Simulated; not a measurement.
# Li2Mn2P2F2, r2SCAN +U: a self-consistent calculation at fixed positions

Program: an electronic-structure code (development build), plane waves with its own PAW datasets. The cell is a known structure type with other elements put in, then strained and with its atoms displaced. It was generated, and needn't be a real material.

## Input

Lengths are in Å, energies in eV and positions fractional. Keys for the starting density, mixing and convergence are left out.

```yaml
crystal:
  lattice:
    - [3.745136, 0.000239, -0.021498]
    - [0.000239, 3.69739, -0.006206]
    - [-0.048888, -0.014112, 8.502322]
  atoms:
    - { symbol: Li, position: [0.230297, 0.250038, 0.331297], spin: 0.0 }
    - { symbol: Li, position: [0.763029, 0.785512, 0.647574], spin: 0.0 }
    - { symbol: Mn, position: [0.285712, 0.764243, 0.984733], spin: 3.15 }
    - { symbol: Mn, position: [0.7879, 0.223573, 0.989562], spin: 3.15 }
    - { symbol: P, position: [0.732579, 0.756953, 0.141419], spin: 0.0 }
    - { symbol: P, position: [0.239428, 0.262077, 0.855409], spin: 0.0 }
    - { symbol: F, position: [0.237121, 0.788964, 0.508686], spin: 0.0 }
    - { symbol: F, position: [0.748565, 0.291899, 0.501021], spin: 0.0 }
  symmetry: { detect: false, time_reversal: true }
kpoints:
  mp_grid: { grid: [5, 5, 2], shift: [0.0, 0.5, 0.5] }
magnetization:
  spin_polarized: true
scf:
  occupations: { method: fermi_dirac, width: 0.0147 }
hamiltonian:
  pseudopotentials: { kind: paw }
  xc: r2scan
  hubbard:
    projectors: all-electron-ortho-atomic
    sites: [{ species: Mn, l: d, u_eff: 3.87 }]
    double_counting: amf
basis:
  ecutwfc: 500
```

## Result

- Free energy: -11360.9150 eV per cell, -1420.1144 eV per atom (its zero depends on the PAW datasets)
- Energy extrapolated to zero smearing: -11360.9138 eV per cell
- Valence electrons: 60
- k-points at the start of the run: 25
- Spin: collinear
- Total spin moment of the cell: about -0.3 μB

Electrons near each atom are the smooth valence density's integral over a sphere (radii in Å: Li 1.40, Mn 1.40, P 1.39, F 0.96). The spheres may overlap, only waves up to 11 Å⁻¹ are summed, and the values aren't ionic charges. The spin moments are the program's own, from other spheres that don't overlap.

| Atom | Electrons | Spin moment, μB |
|---|---|---|
| Li 1 | 2.37 | 0.00 |
| Li 2 | 2.56 | 0.00 |
| Mn 3 | 15.27 | -0.34 |
| Mn 4 | 15.25 | 0.32 |
| P 5 | 4.96 | 0.01 |
| P 6 | 5.26 | -0.01 |
| F 7 | 6.63 | -0.15 |
| F 8 | 6.63 | -0.16 |

Long-wave Fourier components of the smooth valence density, as its integral over the cell times exp(-iG·r), in electrons:

| h k l | d, Å | Re | Im |
|---|---|---|---|
| 0 0 1 | 8.502 | 16.9 | 2.57 |
| 0 0 2 | 4.251 | 34.2 | 2.91 |
| 1 0 0 | 3.745 | 0.90 | 0.00 |
| 0 1 0 | 3.697 | 3.24 | 0.12 |
| 1 0 -1 | 3.442 | -1.56 | -0.49 |
| 1 0 1 | 3.413 | 0.44 | -0.06 |
| 0 1 -1 | 3.395 | 2.95 | -0.55 |
| 0 1 1 | 3.386 | 2.38 | 0.30 |
| 0 0 3 | 2.834 | 9.50 | 6.47 |
| 1 0 -2 | 2.826 | -5.98 | 0.35 |
| 0 1 -2 | 2.794 | -3.68 | 0.74 |
| 1 0 2 | 2.794 | 6.62 | 0.75 |
| 0 1 2 | 2.785 | 8.36 | 0.17 |
| 1 1 0 | 2.631 | 22.7 | -5.53 |

This state isn't known to be the ground state.
